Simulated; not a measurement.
# Cl10Li2Tm4Br, PBE: a self-consistent calculation at fixed positions

Program: an electronic-structure code (development build), plane waves with its own PAW datasets. The cell is a crystal's, with a point defect. It was generated, and needn't be a real material.

## Input

Lengths are in Å, energies in eV and positions fractional. Keys for the starting density, mixing and convergence are left out.

```yaml
crystal:
  lattice:
    - [0.181746, 6.625085, -0.039087]
    - [7.771372, -3.09903, -0.059974]
    - [0.783958, 0.062028, -7.065519]
  atoms:
    - { symbol: Cl, position: [0.275167, 0.435399, 0.682224] }
    - { symbol: Cl, position: [0.861215, 0.555364, 0.831411] }
    - { symbol: Cl, position: [0.712541, 0.545831, 0.311335] }
    - { symbol: Cl, position: [0.137959, 0.42295, 0.17759] }
    - { symbol: Cl, position: [0.527949, 0.812019, 0.923164] }
    - { symbol: Cl, position: [0.708942, 0.192045, 0.588079] }
    - { symbol: Cl, position: [0.475815, 0.189506, 0.071686] }
    - { symbol: Cl, position: [0.280388, 0.816353, 0.45292] }
    - { symbol: Cl, position: [0.05258, 0.00033, 0.758919] }
    - { symbol: Cl, position: [0.948722, 0.002025, 0.242826] }
    - { symbol: Li, position: [0.507834, 0.513298, 0.995181] }
    - { symbol: Li, position: [0.980065, 0.49028, 0.494935] }
    - { symbol: Tm, position: [0.668568, 0.792557, 0.571353] }
    - { symbol: Tm, position: [0.873545, 0.211446, 0.932896] }
    - { symbol: Tm, position: [0.340441, 0.216266, 0.433198] }
    - { symbol: Tm, position: [0.143323, 0.806337, 0.091727] }
    - { symbol: Br, position: [0.276353, 0.870139, 0.704424] }
kpoints:
  mp_grid: { grid: [3, 3, 3], shift: [0.5, 0.0, 0.0] }
magnetization:
  spin_polarized: false
scf:
  occupations: { method: fermi_dirac }
  lower_state_search: "off"
hamiltonian:
  pseudopotentials: { kind: paw }
  xc: pbe
basis:
  ecutwfc: 420
```

## Result

- Free energy: -65656.4766 eV per cell, -3862.1457 eV per atom (its zero depends on the PAW datasets)
- Energy extrapolated to zero smearing: -65655.7550 eV per cell
- Valence electrons: 175
- k-points at the start of the run: 14
- Spin: not polarised

Electrons near each atom are the smooth valence density's integral over a sphere (radii in Å: Cl 1.28, Li 1.40, Tm 1.40, Br 1.40). The spheres may overlap, only waves up to 11 Å⁻¹ are summed, and the values aren't ionic charges.

| Atom | Electrons |
|---|---|
| Cl 1 | 6.25 |
| Cl 2 | 6.26 |
| Cl 3 | 6.25 |
| Cl 4 | 6.26 |
| Cl 5 | 6.37 |
| Cl 6 | 6.28 |
| Cl 7 | 6.26 |
| Cl 8 | 6.76 |
| Cl 9 | 6.49 |
| Cl 10 | 6.29 |
| Li 11 | 2.65 |
| Li 12 | 2.70 |
| Tm 13 | 20.86 |
| Tm 14 | 20.88 |
| Tm 15 | 20.85 |
| Tm 16 | 20.92 |
| Br 17 | 7.18 |

Long-wave Fourier components of the smooth valence density, as its integral over the cell times exp(-iG·r), in electrons:

| h k l | d, Å | Re | Im |
|---|---|---|---|
| 0 1 0 | 7.797 | 20.3 | 1.75 |
| 0 0 1 | 7.057 | -1.48 | 4.79 |
| 1 0 0 | 6.211 | 7.26 | -5.96 |
| 1 -1 0 | 5.979 | 2.78 | -3.72 |
| 0 1 1 | 5.575 | -2.47 | 0.38 |
| 0 1 -1 | 4.946 | 3.19 | -5.18 |
| 1 0 1 | 4.803 | 10.9 | -0.26 |
| 1 -1 -1 | 4.645 | -6.69 | 6.30 |
| 1 0 -1 | 4.534 | 54.7 | 3.80 |
| 1 -1 1 | 4.483 | -57.1 | -1.13 |
| 1 1 0 | 4.197 | 2.89 | -6.67 |
| 1 -2 0 | 3.987 | -4.88 | -0.12 |
| 0 2 0 | 3.899 | -48.0 | 11.1 |
| 1 1 1 | 3.784 | 61.8 | -5.54 |

This state isn't known to be the ground state.
